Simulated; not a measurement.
# Au8Cs4K2, r2SCAN: a self-consistent calculation at fixed positions

Program: an electronic-structure code (development build), plane waves with its own PAW datasets. The cell is a known structure type with other elements put in, at an estimated volume. It was generated, and needn't be a real material.

## Input

Lengths are in Å, energies in eV and positions fractional. Keys for the starting density, mixing and convergence are left out.

```yaml
crystal:
  lattice:
    - [-4.650126, 4.650126, 4.489658]
    - [4.650126, -4.650126, 4.489658]
    - [4.650126, 4.650126, -4.489658]
  atoms:
    - { symbol: Au, position: [0.98457, 0.48457, 0.79966] }
    - { symbol: Au, position: [0.48457, 0.68491, 0.5] }
    - { symbol: Au, position: [0.68491, 0.18491, 0.20034] }
    - { symbol: Au, position: [0.18491, 0.98457, 0.5] }
    - { symbol: Au, position: [0.51543, 0.31509, 0.5] }
    - { symbol: Au, position: [0.01543, 0.51543, 0.20034] }
    - { symbol: Au, position: [0.81509, 0.01543, 0.5] }
    - { symbol: Au, position: [0.31509, 0.81509, 0.79966] }
    - { symbol: Cs, position: [0.6466, 0.1466, 0.7932] }
    - { symbol: Cs, position: [0.1466, 0.3534, 0.5] }
    - { symbol: Cs, position: [0.3534, 0.8534, 0.2068] }
    - { symbol: Cs, position: [0.8534, 0.6466, 0.5] }
    - { symbol: K, position: [0.25, 0.25, 0.0] }
    - { symbol: K, position: [0.75, 0.75, 0.0] }
kpoints:
  mp_grid: { grid: [3, 3, 3], shift: [0.5, 0.5, 0.5] }
magnetization:
  spin_polarized: false
scf:
  occupations: { method: fermi_dirac }
  lower_state_search: "off"
hamiltonian:
  pseudopotentials: { kind: paw }
  xc: r2scan
basis:
  ecutwfc: 500
```

## Result

- Free energy: -131132.4438 eV per cell, -9366.6031 eV per atom (its zero depends on the PAW datasets)
- Energy extrapolated to zero smearing: -131132.3710 eV per cell
- Valence electrons: 206
- k-points at the start of the run: 6
- Spin: not polarised

Electrons near each atom are the smooth valence density's integral over a sphere (radii in Å: Au 1.40, Cs 1.40, K 1.40). The spheres may overlap, only waves up to 11 Å⁻¹ are summed, and the values aren't ionic charges.

| Atom | Electrons |
|---|---|
| Au 1 | 17.89 |
| Au 2 | 17.89 |
| Au 3 | 17.89 |
| Au 4 | 17.89 |
| Au 5 | 17.89 |
| Au 6 | 17.89 |
| Au 7 | 17.89 |
| Au 8 | 17.89 |
| Cs 9 | 6.85 |
| Cs 10 | 6.85 |
| Cs 11 | 6.85 |
| Cs 12 | 6.85 |
| K 13 | 7.81 |
| K 14 | 7.81 |

Long-wave Fourier components of the smooth valence density, as its integral over the cell times exp(-iG·r), in electrons:

| h k l | d, Å | Re | Im |
|---|---|---|---|
| 1 -1 0 | 6.576 | -42.7 | 0.00 |
| 0 0 1 | 6.576 | -42.7 | 0.00 |
| 1 -1 1 | 4.650 | -30.9 | 0.00 |
| 1 -1 -1 | 4.650 | -30.9 | 0.00 |
| 1 1 -1 | 4.490 | -51.3 | 0.00 |
| 1 -2 0 | 3.774 | 30.2 | 0.00 |
| 0 1 1 | 3.774 | -30.2 | 0.00 |
| 0 1 -2 | 3.774 | 30.2 | 0.00 |
| 1 0 1 | 3.774 | 30.2 | 0.00 |
| 1 0 -2 | 3.774 | -30.2 | 0.00 |
| 1 -2 1 | 3.774 | -30.2 | 0.00 |
| 2 -1 0 | 3.774 | -30.2 | 0.00 |
| 2 -1 -1 | 3.774 | 30.2 | 0.00 |
| 0 2 -1 | 3.708 | 0.24 | 0.00 |

This state isn't known to be the ground state.
